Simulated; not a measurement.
# Cu, PBE: a self-consistent calculation at fixed positions

Program: an electronic-structure code (development build), plane waves with its own PAW datasets. The system is an isolated atom, molecule or cluster in a periodic box.

## Input

Lengths are in Å, energies in eV and positions fractional. Keys for the starting density, mixing and convergence are left out.

```yaml
crystal:
  lattice:
    - [8.79133, 0.0, 0.0]
    - [0.0, 8.79133, 0.0]
    - [0.0, 0.0, 8.79133]
  atoms:
    - { symbol: Cu, position: [0.5, 0.5, 0.5], spin: 1.0 }
kpoints:
  mp_grid: { grid: [1, 1, 1], shift: [0.0, 0.0, 0.0] }
magnetization:
  spin_polarized: true
scf:
  occupations: { method: gaussian, width: 0.139 }
hamiltonian:
  pseudopotentials: { kind: paw }
  xc: pbe
basis:
  ecutwfc: 420
```

## Result

- Free energy: -6621.6601 eV per cell, -6621.6601 eV per atom (its zero depends on the PAW datasets)
- Energy extrapolated to zero smearing: -6621.6600 eV per cell
- Valence electrons: 19
- k-points at the start of the run: 1
- Spin: collinear
- Total spin moment of the cell: about 1.0 μB

Electrons near each atom are the smooth valence density's integral over a sphere (radii in Å: Cu 1.40). The spheres may overlap, only waves up to 11 Å⁻¹ are summed, and the values aren't ionic charges. The spin moments are the program's own, from other spheres that don't overlap.

| Atom | Electrons | Spin moment, μB |
|---|---|---|
| Cu 1 | 17.91 | 0.99 |

Long-wave Fourier components of the smooth valence density, as its integral over the cell times exp(-iG·r), in electrons:

| h k l | d, Å | Re | Im |
|---|---|---|---|
| 0 0 1 | 8.791 | -18.3 | 0.00 |
| 0 1 0 | 8.791 | -18.3 | 0.00 |
| 1 0 0 | 8.791 | -18.3 | 0.00 |
| 0 1 1 | 6.216 | 17.7 | 0.00 |
| 0 1 -1 | 6.216 | 17.7 | 0.00 |
| 1 0 1 | 6.216 | 17.7 | 0.00 |
| 1 0 -1 | 6.216 | 17.7 | 0.00 |
| 1 1 0 | 6.216 | 17.7 | 0.00 |
| 1 -1 0 | 6.216 | 17.7 | 0.00 |
| 1 1 1 | 5.076 | -17.1 | 0.00 |
| 1 1 -1 | 5.076 | -17.1 | 0.00 |
| 1 -1 1 | 5.076 | -17.1 | 0.00 |
| 1 -1 -1 | 5.076 | -17.1 | 0.00 |
| 0 0 2 | 4.396 | 16.6 | 0.00 |

This state isn't known to be the ground state.
